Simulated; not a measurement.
# Li2PbSiS4, PBE: a self-consistent calculation at fixed positions

Program: an electronic-structure code (development build), plane waves with its own PAW datasets. The cell is strained, with displaced atoms. It was generated, and needn't be a real material.

## Input

Lengths are in Å, energies in eV and positions fractional. Keys for the starting density, mixing and convergence are left out.

```yaml
crystal:
  lattice:
    - [-3.128358, 2.935142, 3.801294]
    - [3.161504, -3.028592, 3.907075]
    - [3.353376, 3.25361, -3.879379]
  atoms:
    - { symbol: Li, position: [0.768467, 0.255089, 0.516023] }
    - { symbol: Li, position: [0.237861, 0.726324, 0.511855] }
    - { symbol: Pb, position: [0.496961, 0.492171, 0.962129] }
    - { symbol: Si, position: [0.997789, 0.993393, 0.013595] }
    - { symbol: S, position: [0.345873, 0.367523, 0.368235] }
    - { symbol: S, position: [0.617027, 0.045373, 0.009346] }
    - { symbol: S, position: [0.965109, 0.978058, 0.637943] }
    - { symbol: S, position: [0.993716, 0.658783, 0.961299] }
kpoints:
  mp_grid: { grid: [4, 4, 4], shift: [0.5, 0.5, 0.5] }
magnetization:
  spin_polarized: false
scf:
  occupations: { method: fermi_dirac }
  lower_state_search: "off"
hamiltonian:
  pseudopotentials: { kind: paw }
  xc: pbe
basis:
  ecutwfc: 420
```

## Result

- Free energy: -16565.9858 eV per cell, -2070.7482 eV per atom (its zero depends on the PAW datasets)
- Energy extrapolated to zero smearing: -16565.9858 eV per cell
- Valence electrons: 48
- k-points at the start of the run: 32
- Spin: not polarised

Electrons near each atom are the smooth valence density's integral over a sphere (radii in Å: Li 1.40, Pb 1.40, Si 1.40, S 1.32). The spheres may overlap, only waves up to 11 Å⁻¹ are summed, and the values aren't ionic charges.

| Atom | Electrons |
|---|---|
| Li 1 | 3.03 |
| Li 2 | 2.95 |
| Pb 3 | 11.82 |
| Si 4 | 4.40 |
| S 5 | 5.45 |
| S 6 | 5.41 |
| S 7 | 5.45 |
| S 8 | 5.70 |

Long-wave Fourier components of the smooth valence density, as its integral over the cell times exp(-iG·r), in electrons:

| h k l | d, Å | Re | Im |
|---|---|---|---|
| 0 1 0 | 4.994 | -5.31 | -0.64 |
| 1 0 -1 | 4.946 | -5.16 | 1.03 |
| 0 1 -1 | 4.880 | -2.69 | 1.78 |
| 1 0 0 | 4.761 | -4.79 | 0.31 |
| 0 0 1 | 4.646 | 10.5 | 3.56 |
| 1 -1 0 | 4.327 | 9.97 | -0.81 |
| 1 1 -1 | 3.853 | -0.22 | -1.90 |
| 1 -1 -1 | 3.251 | 3.78 | -3.62 |
| 1 -1 1 | 3.088 | 5.48 | -0.78 |
| 1 1 -2 | 2.983 | 10.7 | 5.60 |
| 1 1 0 | 2.949 | 10.9 | 8.58 |
| 0 2 -1 | 2.913 | 9.40 | -7.53 |
| 2 0 -1 | 2.844 | 12.5 | -8.45 |
| 1 0 -2 | 2.770 | -7.54 | 7.23 |

This state isn't known to be the ground state.
